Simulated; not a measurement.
# Ti2Ge2Nd2, a composed functional: a self-consistent calculation at fixed positions

Program: an electronic-structure code (development build), plane waves with its own PAW datasets. The cell is disordered. It was generated, and needn't be a real material.

## Input

Lengths are in Å, energies in eV and positions fractional. Keys for the starting density, mixing and convergence are left out.

```yaml
crystal:
  lattice:
    - [6.016511, 0.256725, 0.278919]
    - [-0.356014, 5.687118, -1.064546]
    - [0.543909, -0.474093, 4.466535]
  atoms:
    - { symbol: Ti, position: [0.013039, 0.513573, 0.897915] }
    - { symbol: Ti, position: [0.943645, 0.205388, 0.288487] }
    - { symbol: Ge, position: [0.539862, 0.170548, 0.113065] }
    - { symbol: Ge, position: [0.690415, 0.836933, 0.35347] }
    - { symbol: Nd, position: [0.533017, 0.501601, 0.73851] }
    - { symbol: Nd, position: [0.20535, 0.83809, 0.48238] }
kpoints:
  mp_grid: { grid: [3, 3, 4], shift: [0.5, 0.0, 0.0] }
magnetization:
  spin_polarized: false
scf:
  occupations: { method: cold, width: 0.0228 }
hamiltonian:
  pseudopotentials: { kind: paw }
  xc: { exchange: r2scan, correlation: pbe }
basis:
  ecutwfc: 500
```

## Result

- Free energy: -28294.0342 eV per cell, -4715.6724 eV per atom (its zero depends on the PAW datasets)
- Energy extrapolated to zero smearing: -28294.0338 eV per cell
- Valence electrons: 80
- k-points at the start of the run: 19
- Spin: not polarised

Electrons near each atom are the smooth valence density's integral over a sphere (radii in Å: Ti 1.40, Ge 1.40, Nd 1.40). The spheres may overlap, only waves up to 11 Å⁻¹ are summed, and the values aren't ionic charges.

| Atom | Electrons |
|---|---|
| Ti 1 | 10.68 |
| Ti 2 | 10.69 |
| Ge 3 | 12.86 |
| Ge 4 | 13.02 |
| Nd 5 | 11.63 |
| Nd 6 | 11.55 |

Long-wave Fourier components of the smooth valence density, as its integral over the cell times exp(-iG·r), in electrons:

| h k l | d, Å | Re | Im |
|---|---|---|---|
| 1 0 0 | 5.948 | -4.59 | 9.09 |
| 0 1 0 | 5.544 | -0.15 | 0.17 |
| 0 0 1 | 4.272 | -3.07 | -11.8 |
| 1 1 0 | 4.097 | -0.03 | 2.79 |
| 1 -1 0 | 4.016 | -7.64 | 1.30 |
| 0 1 -1 | 3.992 | -4.31 | 6.94 |
| 1 0 1 | 3.767 | 8.06 | 1.41 |
| 1 -1 1 | 3.543 | -0.66 | -3.62 |
| 1 0 -1 | 3.233 | -12.2 | 1.90 |
| 1 1 -1 | 3.125 | -12.2 | 4.03 |
| 0 1 1 | 2.990 | -14.0 | -34.8 |
| 2 0 0 | 2.974 | 14.3 | -13.6 |
| 1 1 1 | 2.813 | -6.40 | 15.8 |
| 0 2 0 | 2.772 | -5.19 | 0.98 |

This state isn't known to be the ground state.
